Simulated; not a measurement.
# Zn2Mn4O8, r2SCAN: a self-consistent calculation at fixed positions

Program: an electronic-structure code (development build), plane waves with its own PAW datasets. The cell is strained, with displaced atoms. It was generated, and needn't be a real material.

## Input

Lengths are in Å, energies in eV and positions fractional. Keys for the starting density, mixing and convergence are left out.

```yaml
crystal:
  lattice:
    - [-0.009902, 5.857477, -0.03535]
    - [5.866644, -0.009902, 0.004676]
    - [2.924597, 2.952317, -4.770656]
  atoms:
    - { symbol: Zn, position: [0.99993, 0.998193, 0.005839] }
    - { symbol: Zn, position: [0.746744, 0.250718, 0.502433] }
    - { symbol: Mn, position: [0.876168, 0.628496, 0.747018] }
    - { symbol: Mn, position: [0.370631, 0.621983, 0.249625] }
    - { symbol: Mn, position: [0.377139, 0.619757, 0.748486] }
    - { symbol: Mn, position: [0.380654, 0.125846, 0.243856] }
    - { symbol: O, position: [0.616714, 0.386384, 0.225872] }
    - { symbol: O, position: [0.13483, 0.413993, 0.72571] }
    - { symbol: O, position: [0.150085, 0.382421, 0.237205] }
    - { symbol: O, position: [0.131081, 0.855996, 0.732675] }
    - { symbol: O, position: [0.139039, 0.861633, 0.272008] }
    - { symbol: O, position: [0.615664, 0.376164, 0.779369] }
    - { symbol: O, position: [0.596292, 0.867521, 0.270608] }
    - { symbol: O, position: [0.617527, 0.845669, 0.766313] }
kpoints:
  mp_grid: { grid: [4, 4, 4], shift: [0.5, 0.0, 0.0] }
magnetization:
  spin_polarized: false
scf:
  occupations: { method: fermi_dirac }
  lower_state_search: "off"
hamiltonian:
  pseudopotentials: { kind: paw }
  xc: r2scan
basis:
  ecutwfc: 500
```

## Result

- Free energy: -26811.9303 eV per cell, -1915.1379 eV per atom (its zero depends on the PAW datasets)
- Energy extrapolated to zero smearing: -26811.5437 eV per cell
- Valence electrons: 132
- k-points at the start of the run: 32
- Spin: not polarised

Electrons near each atom are the smooth valence density's integral over a sphere (radii in Å: Zn 1.40, Mn 1.40, O 0.95). The spheres may overlap, only waves up to 11 Å⁻¹ are summed, and the values aren't ionic charges.

| Atom | Electrons |
|---|---|
| Zn 1 | 11.30 |
| Zn 2 | 11.40 |
| Mn 3 | 14.86 |
| Mn 4 | 14.75 |
| Mn 5 | 14.72 |
| Mn 6 | 14.76 |
| O 7 | 5.66 |
| O 8 | 5.67 |
| O 9 | 5.66 |
| O 10 | 5.66 |
| O 11 | 5.68 |
| O 12 | 5.67 |
| O 13 | 5.66 |
| O 14 | 5.66 |

Long-wave Fourier components of the smooth valence density, as the integral over the cell of the density times exp(-iG·r), in electrons:

| h k l | d, Å | Re | Im |
|---|---|---|---|
| 1 0 1 | 5.014 | -11.6 | 10.5 |
| 0 1 0 | 4.997 | -11.2 | 10.7 |
| 0 1 1 | 4.989 | -10.4 | -11.8 |
| 1 0 0 | 4.961 | -10.8 | -10.3 |
| 0 0 1 | 4.755 | 0.10 | -0.25 |
| 1 -1 0 | 4.152 | -0.82 | -0.36 |
| 1 1 1 | 4.138 | -0.21 | -0.21 |
| 1 -1 1 | 3.143 | 17.8 | -0.73 |
| 1 1 2 | 3.133 | 17.8 | -1.29 |
| 1 -1 -1 | 3.113 | 17.5 | -1.33 |
| 1 1 0 | 3.110 | 17.5 | 2.41 |
| 0 2 1 | 2.933 | 17.3 | -0.88 |
| 2 0 1 | 2.929 | 17.1 | 0.51 |
| 1 0 2 | 2.802 | 20.9 | 21.0 |

This state isn't known to be the ground state. Spin polarisation was switched off, and a magnetic state may lie much lower.
